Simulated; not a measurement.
# Ag2Tm2Se4, a composed functional: a self-consistent calculation at fixed positions

Program: an electronic-structure code (development build), plane waves with its own PAW datasets. The cell is a known structure type with other elements put in, then strained and with its atoms displaced. It was generated, and needn't be a real material.

## Input

Lengths are in Å, energies in eV and positions fractional. Keys for the starting density, mixing and convergence are left out.

```yaml
crystal:
  lattice:
    - [0.003732, 5.655723, -0.010381]
    - [5.69125, 0.003732, -0.003487]
    - [2.851333, 2.841166, -6.285096]
  atoms:
    - { symbol: Ag, position: [0.502293, 0.511928, 0.991106] }
    - { symbol: Ag, position: [0.243373, 0.753489, 0.503799] }
    - { symbol: Tm, position: [0.999836, 0.984617, 0.007653] }
    - { symbol: Tm, position: [0.752467, 0.239877, 0.503174] }
    - { symbol: Se, position: [0.288625, 0.288752, 0.409184] }
    - { symbol: Se, position: [0.035601, 0.542528, 0.921017] }
    - { symbol: Se, position: [0.459855, 0.959327, 0.094435] }
    - { symbol: Se, position: [0.706052, 0.72552, 0.572356] }
kpoints:
  mp_grid: { grid: [4, 4, 3], shift: [0.5, 0.5, 0.0] }
magnetization:
  spin_polarized: false
scf:
  occupations: { method: fermi_dirac }
  lower_state_search: standard
hamiltonian:
  pseudopotentials: { kind: paw }
  xc: { exchange: r2scan, correlation: pbe }
basis:
  ecutwfc: 500
```

## Result

- Free energy: -62965.5545 eV per cell, -7870.6943 eV per atom (its zero depends on the PAW datasets)
- Energy extrapolated to zero smearing: -62965.2126 eV per cell
- Valence electrons: 148
- k-points at the start of the run: 24
- Spin: not polarised

Electrons near each atom are the smooth valence density's integral over a sphere (radii in Å: Ag 1.40, Tm 1.40, Se 1.40). The spheres may overlap, only waves up to 11 Å⁻¹ are summed, and the values aren't ionic charges.

| Atom | Electrons |
|---|---|
| Ag 1 | 17.97 |
| Ag 2 | 18.00 |
| Tm 3 | 20.71 |
| Tm 4 | 20.72 |
| Se 5 | 15.08 |
| Se 6 | 15.10 |
| Se 7 | 15.09 |
| Se 8 | 15.11 |

Long-wave Fourier components of the smooth valence density, as its integral over the cell times exp(-iG·r), in electrons:

| h k l | d, Å | Re | Im |
|---|---|---|---|
| 0 0 1 | 6.278 | -0.50 | -1.91 |
| 0 1 1 | 5.186 | -7.48 | -3.43 |
| 0 1 0 | 5.181 | -0.69 | 7.42 |
| 1 0 1 | 5.164 | -4.47 | 3.10 |
| 1 0 0 | 5.150 | -2.85 | -3.20 |
| 1 1 1 | 4.014 | -0.01 | 1.73 |
| 1 -1 0 | 4.009 | -0.10 | 0.75 |
| 1 1 2 | 3.387 | 21.6 | 0.10 |
| 1 -1 1 | 3.382 | 19.6 | -3.92 |
| 1 1 0 | 3.377 | 18.9 | 1.93 |
| 1 -1 -1 | 3.376 | 20.6 | -2.03 |
| 0 1 2 | 3.374 | 20.0 | -19.7 |
| 1 0 2 | 3.370 | 21.6 | 19.9 |
| 0 1 -1 | 3.370 | 16.2 | 22.7 |

This state isn't known to be the ground state.
